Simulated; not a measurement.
# Se4Ni2, a composed functional: a self-consistent calculation at fixed positions

Program: an electronic-structure code (development build), plane waves with its own PAW datasets. The cell is a known structure type with other elements put in, at an estimated volume. It was generated, and needn't be a real material.

## Input

Lengths are in Å, energies in eV and positions fractional. Keys for the starting density, mixing and convergence are left out.

```yaml
crystal:
  lattice:
    - [3.89031, 0.0, 0.0]
    - [0.0, 3.89031, 0.0]
    - [0.0, 0.0, 7.967881]
  atoms:
    - { symbol: Se, position: [0.0, 0.5, 0.33] }
    - { symbol: Se, position: [0.5, 0.0, 0.67] }
    - { symbol: Se, position: [0.0, 0.0, 0.0] }
    - { symbol: Se, position: [0.5, 0.5, 0.0] }
    - { symbol: Ni, position: [0.0, 0.5, 0.735] }
    - { symbol: Ni, position: [0.5, 0.0, 0.265] }
kpoints:
  mp_grid: { grid: [3, 3, 1], shift: [0, 0, 0] }
magnetization:
  spin_polarized: false
scf:
  occupations: { method: fermi_dirac }
hamiltonian:
  pseudopotentials: { kind: paw }
  xc:
    exchange: pbe
    correlation: pbe
    exx: { coeff: 0.252, omega: 0.276 }
basis:
  ecutwfc: 420
```

## Result

The hybrid ran on the mesh above. Its free energy and density were then corrected to a 5×5×3 mesh, by adding the change that a PBE run showed between the two meshes.

- Free energy: -33553.4267 eV per cell, -5592.2378 eV per atom (its zero depends on the PAW datasets)
- Valence electrons: 100
- k-points at the start of the run: 3
- Spin: not polarised

Electrons near each atom are the smooth valence density's integral over a sphere (radii in Å: Se 1.40, Ni 1.38). The spheres may overlap, only waves up to 11 Å⁻¹ are summed, and the values aren't ionic charges.

| Atom | Electrons |
|---|---|
| Se 1 | 14.68 |
| Se 2 | 14.68 |
| Se 3 | 14.79 |
| Se 4 | 14.79 |
| Ni 5 | 17.08 |
| Ni 6 | 17.08 |

Long-wave Fourier components of the smooth valence density, as the integral over the cell of the density times exp(-iG·r), in electrons:

| h k l | d, Å | Re | Im |
|---|---|---|---|
| 0 0 1 | 7.968 | 12.2 | 0.00 |
| 0 0 2 | 3.984 | -18.2 | 0.00 |
| 0 1 1 | 3.496 | 0.00 | -8.19 |
| 0 1 -1 | 3.496 | 0.00 | 8.19 |
| 1 0 1 | 3.496 | 0.00 | 8.19 |
| 1 0 -1 | 3.496 | 0.00 | -8.19 |
| 0 1 2 | 2.783 | 0.00 | -12.5 |
| 0 1 -2 | 2.783 | 0.00 | 12.5 |
| 1 0 2 | 2.783 | 0.00 | 12.5 |
| 1 0 -2 | 2.783 | 0.00 | -12.5 |
| 1 1 0 | 2.751 | -26.0 | 0.00 |
| 1 -1 0 | 2.751 | -26.0 | 0.00 |
| 0 0 3 | 2.656 | 46.7 | 0.00 |
| 1 1 1 | 2.600 | 31.2 | 0.00 |

This state isn't known to be the ground state. Spin polarisation was switched off, and a magnetic state may lie much lower.
